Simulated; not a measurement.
# K2MnSe2O6, r2SCAN +U: a self-consistent calculation at fixed positions

Program: an electronic-structure code (development build), plane waves with its own PAW datasets. The cell is strained, with displaced atoms. It was generated, and needn't be a real material.

## Input

Lengths are in Å, energies in eV and positions fractional. Keys for the starting density, mixing and convergence are left out.

```yaml
crystal:
  lattice:
    - [2.794512, 4.82483, -0.001394]
    - [-2.796098, 4.825746, 0.000912]
    - [-0.002027, -3.217167, 6.171732]
  atoms:
    - { symbol: K, position: [0.19842, 0.195316, 0.593394] }
    - { symbol: K, position: [0.800143, 0.803725, 0.409568] }
    - { symbol: Mn, position: [0.988786, 0.007426, 0.995282] }
    - { symbol: Se, position: [0.630082, 0.632184, 0.890137] }
    - { symbol: Se, position: [0.380899, 0.363426, 0.113867] }
    - { symbol: O, position: [0.75413, 0.264324, 0.775199] }
    - { symbol: O, position: [0.744757, 0.747467, 0.766251] }
    - { symbol: O, position: [0.267296, 0.749183, 0.770545] }
    - { symbol: O, position: [0.251464, 0.724687, 0.231895] }
    - { symbol: O, position: [0.726175, 0.246526, 0.234882] }
    - { symbol: O, position: [0.254949, 0.260584, 0.234336] }
kpoints:
  mp_grid: { grid: [4, 4, 3], shift: [0.0, 0.0, 0.5] }
magnetization:
  spin_polarized: false
scf:
  occupations: { method: fermi_dirac }
  lower_state_search: "off"
hamiltonian:
  pseudopotentials: { kind: paw }
  xc: r2scan
  hubbard:
    projectors: all-electron-ortho-atomic
    sites: [{ species: Mn, l: d, u: 7.55, j: 0.78 }]
basis:
  ecutwfc: 500
```

## Result

- Free energy: -21351.0192 eV per cell, -1941.0017 eV per atom (its zero depends on the PAW datasets)
- Energy extrapolated to zero smearing: -21350.9534 eV per cell
- Valence electrons: 101
- k-points at the start of the run: 26
- Spin: not polarised

Electrons near each atom are the smooth valence density's integral over a sphere (radii in Å: K 1.40, Mn 1.40, Se 1.40, O 0.95). The spheres may overlap, only waves up to 11 Å⁻¹ are summed, and the values aren't ionic charges.

| Atom | Electrons |
|---|---|
| K 1 | 7.85 |
| K 2 | 7.85 |
| Mn 3 | 14.11 |
| Se 4 | 16.65 |
| Se 5 | 17.10 |
| O 6 | 5.74 |
| O 7 | 5.78 |
| O 8 | 5.74 |
| O 9 | 5.75 |
| O 10 | 5.83 |
| O 11 | 5.80 |

Eigenvalues of the Hubbard occupation matrices (for one spin):

- Mn 3 3d: 0.07 0.09 0.55 0.99 1.00

Long-wave Fourier components of the smooth valence density, as its integral over the cell times exp(-iG·r), in electrons:

| h k l | d, Å | Re | Im |
|---|---|---|---|
| 0 0 1 | 6.172 | 26.3 | 0.15 |
| 0 1 0 | 4.682 | -2.04 | -0.84 |
| 1 0 0 | 4.679 | -3.43 | 1.45 |
| 1 1 -1 | 4.669 | -3.16 | 0.18 |
| 1 0 -1 | 4.288 | 10.2 | 0.08 |
| 0 1 -1 | 4.287 | 11.6 | -1.61 |
| 1 1 0 | 4.279 | 10.8 | 1.05 |
| 0 1 1 | 3.346 | -18.5 | 0.16 |
| 1 0 1 | 3.343 | -18.4 | 2.54 |
| 1 1 -2 | 3.341 | -18.4 | -1.83 |
| 0 0 2 | 3.086 | -8.27 | 1.19 |
| 1 0 -2 | 2.941 | 35.4 | 0.28 |
| 0 1 -2 | 2.940 | 35.6 | -0.43 |
| 1 1 1 | 2.938 | 36.6 | 0.15 |

This state isn't known to be the ground state.
